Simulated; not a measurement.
# Fe2, PBE: a self-consistent calculation at fixed positions

Program: an electronic-structure code (development build), plane waves with its own PAW datasets. The cell is a known structure type with other elements put in, at an estimated volume. It was generated, and needn't be a real material.

## Input

Lengths are in Å, energies in eV and positions fractional. Keys for the starting density, mixing and convergence are left out.

```yaml
crystal:
  lattice:
    - [2.4164471, 0.02520394, -0.03231815]
    - [-0.00189018, 2.4348437, -0.12061421]
    - [-0.03840726, 0.02657971, 3.58470786]
  atoms:
    - { symbol: Fe, position: [0.00440484, 0.97379877, 0.997403147], spin: 2.31, spin_axis: [0.0, 0.0, 1.0] }
    - { symbol: Fe, position: [0.510367465, 0.502403377, 0.506188101], spin: 2.31, spin_axis: [0.86603, 0.0, 0.5] }
kpoints:
  mp_grid: { grid: [7, 7, 5], shift: [0.5, 0.5, 0.5] }
magnetization:
  noncollinear: true
  spin_orbit: false
scf:
  occupations: { method: fermi_dirac }
hamiltonian:
  pseudopotentials: { kind: paw }
  xc: pbe
basis:
  ecutwfc: 420
```

## Result

The moments were held by a constraint that the input above leaves out: spin_locking {"lock_directions": true}.

- Free energy: -8960.7021 eV per cell, -4480.3511 eV per atom (its zero depends on the PAW datasets)
- Energy extrapolated to zero smearing: -8960.6504 eV per cell
- Valence electrons: 32
- k-points at the start of the run: 123
- Spin: spinor wavefunctions
- Total spin moment of the cell: about (1.1, 0.0, 2.0) μB

Electrons near each atom are the smooth valence density's integral over a sphere (radii in Å: Fe 1.40). The spheres may overlap, only waves up to 11 Å⁻¹ are summed, and the values aren't ionic charges. The spin moments are the program's own, under a smooth weight round each atom that overlaps its neighbours', so an atom can show some of a neighbour's spin and they needn't add up to the total.

| Atom | Electrons | Spin moment (x, y, z), μB |
|---|---|---|
| Fe 1 | 16.33 | 0.02, 0.00, 1.30 |
| Fe 2 | 16.33 | 1.12, 0.00, 0.67 |

Long-wave Fourier components of the smooth valence density, as its integral over the cell times exp(-iG·r), in electrons:

| h k l | d, Å | Re | Im |
|---|---|---|---|
| 0 0 1 | 3.581 | 0.01 | 0.70 |
| 0 1 0 | 2.436 | -0.13 | 1.79 |
| 1 0 0 | 2.416 | 0.02 | 0.37 |
| 0 1 -1 | 2.054 | 17.0 | 1.47 |
| 1 0 -1 | 2.025 | 16.9 | -0.59 |
| 1 0 1 | 1.981 | 16.5 | -0.95 |
| 0 1 1 | 1.976 | 16.3 | 1.04 |
| 0 0 2 | 1.790 | 14.8 | -0.33 |
| 1 1 0 | 1.723 | 14.1 | 0.40 |
| 1 -1 0 | 1.707 | 13.9 | -1.69 |
| 1 1 -1 | 1.582 | -0.04 | 1.03 |
| 1 -1 1 | 1.549 | -0.07 | -0.53 |
| 1 -1 -1 | 1.534 | -0.13 | -1.19 |
| 1 1 1 | 1.525 | -0.03 | 1.63 |
